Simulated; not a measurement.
# O4Cl2Cd2Bi2, PBEsol: a self-consistent calculation at fixed positions

Program: an electronic-structure code (development build), plane waves with its own PAW datasets. The cell is strained, with displaced atoms. It was generated, and needn't be a real material.

## Input

Lengths are in Å, energies in eV and positions fractional. Keys for the starting density, mixing and convergence are left out.

```yaml
crystal:
  lattice:
    - [7.64555, -0.102531, 0.01637]
    - [-0.055938, 4.195289, 0.006083]
    - [-1.207469, 0.025089, 5.940687]
  atoms:
    - { symbol: O, position: [0.876483, 0.291475, 0.54366] }
    - { symbol: O, position: [0.116358, 0.753545, 0.483455] }
    - { symbol: O, position: [0.400866, 0.254416, 0.528163] }
    - { symbol: O, position: [0.610173, 0.763692, 0.469199] }
    - { symbol: Cl, position: [0.822439, 0.774491, 0.043579] }
    - { symbol: Cl, position: [0.193026, 0.260439, 0.995423] }
    - { symbol: Cd, position: [0.886697, 0.682381, 0.67003] }
    - { symbol: Cd, position: [0.079913, 0.241183, 0.342841] }
    - { symbol: Bi, position: [0.615429, 0.219823, 0.338345] }
    - { symbol: Bi, position: [0.401458, 0.731412, 0.707572] }
kpoints:
  mp_grid: { grid: [3, 4, 3], shift: [0.0, 0.0, 0.0] }
magnetization:
  spin_polarized: false
scf:
  occupations: { method: fermi_dirac }
  lower_state_search: "off"
hamiltonian:
  pseudopotentials: { kind: paw }
  xc: pbesol
basis:
  ecutwfc: 420
```

## Result

- Free energy: -45217.0345 eV per cell, -4521.7035 eV per atom (its zero depends on the PAW datasets)
- Energy extrapolated to zero smearing: -45217.0345 eV per cell
- Valence electrons: 108
- k-points at the start of the run: 19
- Spin: not polarised

Electrons near each atom are the smooth valence density's integral over a sphere (radii in Å: O 0.95, Cl 1.28, Cd 1.40, Bi 1.40). The spheres may overlap, only waves up to 11 Å⁻¹ are summed, and the values aren't ionic charges.

| Atom | Electrons |
|---|---|
| O 1 | 5.77 |
| O 2 | 5.55 |
| O 3 | 5.60 |
| O 4 | 5.67 |
| Cl 5 | 6.20 |
| Cl 6 | 6.20 |
| Cd 7 | 19.24 |
| Cd 8 | 18.76 |
| Bi 9 | 12.88 |
| Bi 10 | 12.58 |

Long-wave Fourier components of the smooth valence density, as its integral over the cell times exp(-iG·r), in electrons:

| h k l | d, Å | Re | Im |
|---|---|---|---|
| 1 0 0 | 7.494 | 14.1 | 4.50 |
| 0 0 1 | 5.943 | -38.4 | 1.50 |
| 1 0 -1 | 5.180 | -0.06 | -1.08 |
| 1 0 1 | 4.265 | -5.60 | -5.99 |
| 0 1 0 | 4.194 | -5.45 | -1.18 |
| 2 0 0 | 3.747 | 11.6 | 2.14 |
| 1 -1 0 | 3.700 | 6.95 | 0.20 |
| 1 1 0 | 3.621 | -17.3 | -4.97 |
| 2 0 -1 | 3.495 | 26.1 | 5.10 |
| 0 1 1 | 3.432 | -32.0 | -5.48 |
| 0 1 -1 | 3.422 | 37.9 | 12.3 |
| 1 -1 -1 | 3.292 | -2.96 | 4.98 |
| 1 1 -1 | 3.228 | 2.19 | 6.15 |
| 1 -1 1 | 3.009 | 16.5 | -0.33 |

This state isn't known to be the ground state.
